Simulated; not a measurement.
# Bi4S4Br4, PBE: a self-consistent calculation at fixed positions

Program: an electronic-structure code (development build), plane waves with its own PAW datasets. The cell is disordered. It was generated, and needn't be a real material.

## Input

Lengths are in Å, energies in eV and positions fractional. Keys for the starting density, mixing and convergence are left out.

```yaml
crystal:
  lattice:
    - [7.028969, 0.898918, 1.719043]
    - [0.559598, 7.231569, -0.955868]
    - [-0.110503, 0.316672, 6.803832]
  atoms:
    - { symbol: Bi, position: [0.249736, 0.172532, 0.472172] }
    - { symbol: Bi, position: [0.684816, 0.270232, 0.472865] }
    - { symbol: Bi, position: [0.429385, 0.667509, 0.76976] }
    - { symbol: Bi, position: [0.868655, 0.309624, 0.885937] }
    - { symbol: S, position: [0.057212, 0.90382, 0.72363] }
    - { symbol: S, position: [0.99657, 0.566986, 0.552092] }
    - { symbol: S, position: [0.620362, 0.647212, 0.300631] }
    - { symbol: S, position: [0.938316, 0.684319, 0.000747] }
    - { symbol: Br, position: [0.990022, 0.894358, 0.334937] }
    - { symbol: Br, position: [0.421909, 0.393186, 0.111334] }
    - { symbol: Br, position: [0.650632, 0.971527, 0.919235] }
    - { symbol: Br, position: [0.224848, 0.077207, 0.014243] }
kpoints:
  mp_grid: { grid: [3, 3, 3], shift: [0.0, 0.0, 0.0] }
magnetization:
  spin_polarized: false
scf:
  occupations: { method: fermi_dirac }
  lower_state_search: "off"
hamiltonian:
  pseudopotentials: { kind: paw }
  xc: pbe
basis:
  ecutwfc: 420
```

## Result

- Free energy: -64322.9011 eV per cell, -5360.2418 eV per atom (its zero depends on the PAW datasets)
- Energy extrapolated to zero smearing: -64322.7642 eV per cell
- Valence electrons: 112
- k-points at the start of the run: 14
- Spin: not polarised

Electrons near each atom are the smooth valence density's integral over a sphere (radii in Å: Bi 1.40, S 1.32, Br 1.40). The spheres may overlap, only waves up to 11 Å⁻¹ are summed, and the values aren't ionic charges.

| Atom | Electrons |
|---|---|
| Bi 1 | 12.58 |
| Bi 2 | 12.63 |
| Bi 3 | 12.51 |
| Bi 4 | 12.56 |
| S 5 | 5.03 |
| S 6 | 4.94 |
| S 7 | 4.94 |
| S 8 | 4.96 |
| Br 9 | 5.96 |
| Br 10 | 5.98 |
| Br 11 | 6.00 |
| Br 12 | 6.00 |

Long-wave Fourier components of the smooth valence density, as its integral over the cell times exp(-iG·r), in electrons:

| h k l | d, Å | Re | Im |
|---|---|---|---|
| 0 1 0 | 7.157 | -1.32 | -13.1 |
| 1 0 0 | 6.975 | 1.05 | 3.24 |
| 0 0 1 | 6.582 | -3.73 | 11.9 |
| 1 1 0 | 5.549 | 12.8 | -11.1 |
| 1 0 1 | 5.504 | 1.18 | 5.54 |
| 0 1 -1 | 5.186 | 4.72 | 12.7 |
| 1 -1 0 | 4.580 | 2.91 | -7.55 |
| 0 1 1 | 4.562 | -7.33 | 6.26 |
| 1 1 1 | 4.456 | 9.17 | 5.74 |
| 1 0 -1 | 4.293 | 1.73 | 2.79 |
| 1 -1 1 | 4.276 | -18.5 | -2.73 |
| 1 1 -1 | 4.057 | -10.4 | -11.8 |
| 0 2 0 | 3.578 | -17.8 | -6.45 |
| 2 0 0 | 3.487 | -1.21 | 5.16 |

This state isn't known to be the ground state.
